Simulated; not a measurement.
# TbIrO6Ba2, PBE: a self-consistent calculation at fixed positions

Program: an electronic-structure code (development build), plane waves with its own PAW datasets. The cell is strained, with displaced atoms. It was generated, and needn't be a real material. It carries a charge of +2 e.

## Input

Lengths are in Å, energies in eV and positions fractional. Keys for the starting density, mixing and convergence are left out.

```yaml
crystal:
  lattice:
    - [-0.086473, 4.270618, 4.394765]
    - [4.077864, 0.08867, 4.219622]
    - [4.210614, 4.228224, -0.044079]
  atoms:
    - { symbol: Tb, position: [0.493874, 0.496042, 0.525481] }
    - { symbol: Ir, position: [0.049718, 0.986288, 0.957207] }
    - { symbol: O, position: [0.764019, 0.237219, 0.242657] }
    - { symbol: O, position: [0.215709, 0.749246, 0.265479] }
    - { symbol: O, position: [0.265683, 0.749281, 0.76195] }
    - { symbol: O, position: [0.732417, 0.221758, 0.806304] }
    - { symbol: O, position: [0.251532, 0.219686, 0.763113] }
    - { symbol: O, position: [0.78747, 0.760978, 0.201139] }
    - { symbol: Ba, position: [0.253689, 0.256231, 0.236436] }
    - { symbol: Ba, position: [0.725825, 0.753781, 0.780093] }
kpoints:
  mp_grid: { grid: [4, 4, 4], shift: [0.0, 0.0, 0.0] }
magnetization:
  spin_polarized: false
scf:
  occupations: { method: fermi_dirac, width: 0.0362 }
  lower_state_search: "off"
hamiltonian:
  pseudopotentials: { kind: paw }
  xc: pbe
total_charge: 2
basis:
  ecutwfc: 420
```

## Result

- Free energy: -37205.1659 eV per cell, -3720.5166 eV per atom (its zero depends on the PAW datasets)
- Energy extrapolated to zero smearing: -37205.0885 eV per cell
- Valence electrons: 90
- k-points at the start of the run: 36
- Spin: not polarised

Electrons near each atom are the smooth valence density's integral over a sphere (radii in Å: Tb 1.40, Ir 1.40, O 0.95, Ba 1.40). The spheres may overlap, only waves up to 11 Å⁻¹ are summed, and the values aren't ionic charges.

| Atom | Electrons |
|---|---|
| Tb 1 | 17.01 |
| Ir 2 | 16.30 |
| O 3 | 5.46 |
| O 4 | 5.52 |
| O 5 | 5.75 |
| O 6 | 5.55 |
| O 7 | 5.64 |
| O 8 | 5.49 |
| Ba 9 | 7.28 |
| Ba 10 | 7.29 |

Long-wave Fourier components of the smooth valence density, as the integral over the cell of the density times exp(-iG·r), in electrons:

| h k l | d, Å | Re | Im |
|---|---|---|---|
| 1 0 0 | 5.008 | -1.90 | -4.68 |
| 0 0 1 | 4.945 | 3.71 | 5.64 |
| 1 1 1 | 4.877 | 0.32 | 1.97 |
| 0 1 0 | 4.743 | 0.70 | 0.92 |
| 1 1 0 | 4.323 | 25.7 | 0.50 |
| 1 0 1 | 4.203 | 25.8 | -3.00 |
| 0 1 1 | 4.183 | 24.9 | 3.39 |
| 1 0 -1 | 3.087 | 17.7 | 3.88 |
| 2 1 1 | 3.062 | 19.5 | -5.46 |
| 1 1 2 | 2.983 | 18.3 | 3.37 |
| 0 1 -1 | 2.968 | 19.5 | -1.24 |
| 1 -1 0 | 2.947 | 17.9 | -3.95 |
| 1 2 1 | 2.931 | 18.6 | 0.35 |
| 2 1 0 | 2.651 | -5.23 | -4.75 |

This state isn't known to be the ground state. Spin polarisation was switched off, and a magnetic state may lie much lower.
